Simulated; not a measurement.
# GeCs2F6, B3LYP5: a self-consistent calculation at fixed positions

Program: an electronic-structure code (development build), plane waves with its own PAW datasets. The cell is strained, with displaced atoms. It was generated, and needn't be a real material.

## Input

Lengths are in Å, energies in eV and positions fractional. Keys for the starting density, mixing and convergence are left out.

```yaml
crystal:
  lattice:
    - [-0.103167, 4.459552, 4.442009]
    - [4.459718, -0.065107, 4.40395]
    - [4.4455, 4.407275, -0.05089]
  atoms:
    - { symbol: Ge, position: [0.000984, 0.997159, 0.005542] }
    - { symbol: Cs, position: [0.254264, 0.249024, 0.249931] }
    - { symbol: Cs, position: [0.749179, 0.744353, 0.751263] }
    - { symbol: F, position: [0.806816, 0.19285, 0.19929] }
    - { symbol: F, position: [0.210806, 0.798195, 0.204465] }
    - { symbol: F, position: [0.209906, 0.781673, 0.801889] }
    - { symbol: F, position: [0.793413, 0.201938, 0.797095] }
    - { symbol: F, position: [0.196982, 0.206307, 0.79724] }
    - { symbol: F, position: [0.796186, 0.798825, 0.208263] }
kpoints:
  mp_grid: { grid: [2, 2, 2], shift: [0, 0, 0] }
magnetization:
  spin_polarized: false
scf:
  occupations: { method: fermi_dirac, width: 0.021 }
hamiltonian:
  pseudopotentials: { kind: paw }
  xc: b3lyp5
basis:
  ecutwfc: 420
```

## Result

The hybrid ran on the mesh above. Its free energy and density were then corrected to a 4×4×4 mesh, by adding the change that a BLYP run showed between the two meshes.

- Free energy: -20530.5009 eV per cell, -2281.1668 eV per atom (its zero depends on the PAW datasets)
- Valence electrons: 74
- k-points at the start of the run: 8
- Spin: not polarised

Electrons near each atom are the smooth valence density's integral over a sphere (radii in Å: Ge 1.40, Cs 1.40, F 0.96). The spheres may overlap, only waves up to 11 Å⁻¹ are summed, and the values aren't ionic charges.

| Atom | Electrons |
|---|---|
| Ge 1 | 15.04 |
| Cs 2 | 6.67 |
| Cs 3 | 6.68 |
| F 4 | 6.80 |
| F 5 | 6.76 |
| F 6 | 6.74 |
| F 7 | 6.75 |
| F 8 | 6.77 |
| F 9 | 6.77 |

Long-wave Fourier components of the smooth valence density, as its integral over the cell times exp(-iG·r), in electrons:

| h k l | d, Å | Re | Im |
|---|---|---|---|
| 1 0 0 | 5.238 | 22.8 | -0.25 |
| 0 1 0 | 5.180 | 22.7 | 0.44 |
| 0 0 1 | 5.158 | 23.2 | -0.47 |
| 1 1 1 | 5.080 | 23.0 | -0.26 |
| 0 1 1 | 4.502 | 15.6 | -1.67 |
| 1 0 1 | 4.465 | 15.2 | -0.77 |
| 1 1 0 | 4.448 | 15.6 | 0.14 |
| 1 -1 0 | 3.213 | 8.82 | 1.37 |
| 1 0 -1 | 3.196 | 9.18 | 0.22 |
| 0 1 -1 | 3.156 | 8.59 | 1.56 |
| 2 1 1 | 3.146 | 8.51 | -0.41 |
| 1 2 1 | 3.133 | 8.76 | -0.82 |
| 1 1 2 | 3.130 | 8.49 | -0.83 |
| 1 -1 -1 | 2.744 | 6.70 | 1.32 |

This state isn't known to be the ground state.
